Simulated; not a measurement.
# Pd5SbMn, a composed functional: a self-consistent calculation at fixed positions

Program: an electronic-structure code (development build), plane waves with its own PAW datasets. The cell is a known structure type with other elements put in, then strained and with its atoms displaced. It was generated, and needn't be a real material.

## Input

Lengths are in Å, energies in eV and positions fractional. Keys for the starting density, mixing and convergence are left out.

```yaml
crystal:
  lattice:
    - [3.976433, -0.001456, 0.048472]
    - [-0.001456, 4.006362, 0.015008]
    - [0.087453, 0.027078, 7.199492]
  atoms:
    - { symbol: Pd, position: [0.036126, 0.504753, 0.308124] }
    - { symbol: Pd, position: [0.5186, 0.977334, 0.276492] }
    - { symbol: Pd, position: [0.984936, 0.467431, 0.698361] }
    - { symbol: Pd, position: [0.584282, 0.997213, 0.729005] }
    - { symbol: Pd, position: [4.9e-05, 0.04793, 0.00187] }
    - { symbol: Sb, position: [0.033726, 0.992815, 0.482073] }
    - { symbol: Mn, position: [0.512007, 0.504435, 0.992819] }
kpoints:
  mp_grid: { grid: [5, 5, 3], shift: [0.5, 0.0, 0.0] }
magnetization:
  spin_polarized: false
scf:
  occupations: { method: fermi_dirac }
  lower_state_search: "off"
hamiltonian:
  pseudopotentials: { kind: paw }
  xc: { exchange: r2scan, correlation: pbesol }
basis:
  ecutwfc: 500
```

## Result

- Free energy: -45383.7912 eV per cell, -6483.3987 eV per atom (its zero depends on the PAW datasets)
- Energy extrapolated to zero smearing: -45383.7052 eV per cell
- Valence electrons: 120
- k-points at the start of the run: 38
- Spin: not polarised

Electrons near each atom are the smooth valence density's integral over a sphere (radii in Å: Pd 1.40, Sb 1.40, Mn 1.40). The spheres may overlap, only waves up to 11 Å⁻¹ are summed, and the values aren't ionic charges.

| Atom | Electrons |
|---|---|
| Pd 1 | 17.68 |
| Pd 2 | 17.58 |
| Pd 3 | 17.56 |
| Pd 4 | 17.53 |
| Pd 5 | 17.31 |
| Sb 6 | 13.84 |
| Mn 7 | 14.10 |

Long-wave Fourier components of the smooth valence density, as its integral over the cell times exp(-iG·r), in electrons:

| h k l | d, Å | Re | Im |
|---|---|---|---|
| 0 0 1 | 7.198 | 1.04 | -0.75 |
| 0 1 0 | 4.006 | 12.2 | -3.54 |
| 1 0 0 | 3.975 | 14.1 | 5.50 |
| 0 0 2 | 3.599 | -11.1 | 4.71 |
| 1 0 1 | 3.516 | -22.2 | 2.79 |
| 0 1 1 | 3.512 | 0.69 | -5.14 |
| 0 1 -1 | 3.489 | -8.22 | -2.13 |
| 1 0 -1 | 3.445 | -3.67 | 2.13 |
| 1 -1 0 | 2.823 | -13.4 | 12.7 |
| 1 1 0 | 2.821 | -13.3 | -1.02 |
| 1 0 2 | 2.701 | 15.0 | -6.24 |
| 0 1 2 | 2.687 | 2.19 | -2.10 |
| 0 1 -2 | 2.667 | 6.48 | -3.21 |
| 1 1 1 | 2.647 | 21.3 | -2.69 |

This state isn't known to be the ground state.
